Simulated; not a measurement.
# Ge2Cr2Na4O8, PBEsol: a self-consistent calculation at fixed positions

Program: an electronic-structure code (development build), plane waves with its own PAW datasets. The cell is a known structure type with other elements put in, at an estimated volume. It was generated, and needn't be a real material.

## Input

Lengths are in Å, energies in eV and positions fractional. Keys for the starting density, mixing and convergence are left out.

```yaml
crystal:
  lattice:
    - [7.08388006, 0.0, 0.0]
    - [0.0, 5.52757605, 0.0]
    - [0.00608022, 0.0, 5.27604708]
  atoms:
    - { symbol: Ge, position: [0.2471, 0.68457, 0.0045] }
    - { symbol: Ge, position: [0.7471, 0.31543, 0.5045] }
    - { symbol: Cr, position: [0.0, 0.18611, 0.0], spin: 3.0 }
    - { symbol: Cr, position: [0.5, 0.81389, 0.5], spin: 3.0 }
    - { symbol: Na, position: [0.2504, 0.3202, 0.4891] }
    - { symbol: Na, position: [0.7504, 0.6798, 0.9891] }
    - { symbol: Na, position: [0.9953, 0.8197, 0.4915] }
    - { symbol: Na, position: [0.4953, 0.1803, 0.9915] }
    - { symbol: O, position: [0.222, 0.3841, 0.9235] }
    - { symbol: O, position: [0.722, 0.6159, 0.4235] }
    - { symbol: O, position: [0.2741, 0.7067, 0.33] }
    - { symbol: O, position: [0.7741, 0.2933, 0.83] }
    - { symbol: O, position: [0.0473, 0.8465, 0.9205] }
    - { symbol: O, position: [0.5473, 0.1535, 0.4205] }
    - { symbol: O, position: [0.4515, 0.7933, 0.8629] }
    - { symbol: O, position: [0.9515, 0.2067, 0.3629] }
kpoints:
  mp_grid: { grid: [3, 3, 4], shift: [0.0, 0.0, 0.0] }
magnetization:
  spin_polarized: true
scf:
  occupations: { method: fermi_dirac, width: 0.0874 }
hamiltonian:
  pseudopotentials: { kind: paw }
  xc: pbesol
basis:
  ecutwfc: 420
```

## Result

- Free energy: -25599.6776 eV per cell, -1599.9798 eV per atom (its zero depends on the PAW datasets)
- Energy extrapolated to zero smearing: -25599.5559 eV per cell
- Valence electrons: 140
- k-points at the start of the run: 14
- Spin: collinear
- Total spin moment of the cell: about 8.0 μB

Electrons near each atom are the smooth valence density's integral over a sphere (radii in Å: Ge 1.40, Cr 1.40, Na 1.40, O 0.95). The spheres may overlap, only waves up to 11 Å⁻¹ are summed, and the values aren't ionic charges. The spin moments are the program's own, from other spheres that don't overlap.

| Atom | Electrons | Spin moment, μB |
|---|---|---|
| Ge 1 | 15.41 | 0.02 |
| Ge 2 | 15.41 | 0.02 |
| Cr 3 | 13.91 | 2.76 |
| Cr 4 | 13.91 | 2.76 |
| Na 5 | 8.47 | 0.01 |
| Na 6 | 8.47 | 0.01 |
| Na 7 | 8.54 | 0.00 |
| Na 8 | 8.54 | 0.00 |
| O 9 | 5.79 | 0.03 |
| O 10 | 5.79 | 0.03 |
| O 11 | 5.79 | 0.03 |
| O 12 | 5.79 | 0.03 |
| O 13 | 5.78 | 0.02 |
| O 14 | 5.78 | 0.02 |
| O 15 | 5.78 | 0.02 |
| O 16 | 5.78 | 0.02 |

Long-wave Fourier components of the smooth valence density, as its integral over the cell times exp(-iG·r), in electrons:

| h k l | d, Å | Re | Im |
|---|---|---|---|
| 0 1 0 | 5.528 | -2.23 | 0.00 |
| 1 1 0 | 4.358 | 15.3 | -10.8 |
| 1 -1 0 | 4.358 | -15.3 | 10.8 |
| 1 0 1 | 4.234 | 10.3 | -18.0 |
| 1 0 -1 | 4.229 | 14.5 | -15.3 |
| 0 1 1 | 3.817 | 0.67 | 2.87 |
| 0 1 -1 | 3.817 | -0.67 | 2.87 |
| 2 0 0 | 3.542 | -2.39 | -0.19 |
| 1 1 1 | 3.361 | 4.42 | 4.42 |
| 1 -1 1 | 3.361 | 4.42 | 4.42 |
| 1 1 -1 | 3.359 | 2.42 | 5.64 |
| 1 -1 -1 | 3.359 | 2.42 | 5.64 |
| 2 1 0 | 2.982 | 41.2 | 0.67 |
| 2 -1 0 | 2.982 | 41.2 | 0.67 |

This state isn't known to be the ground state.
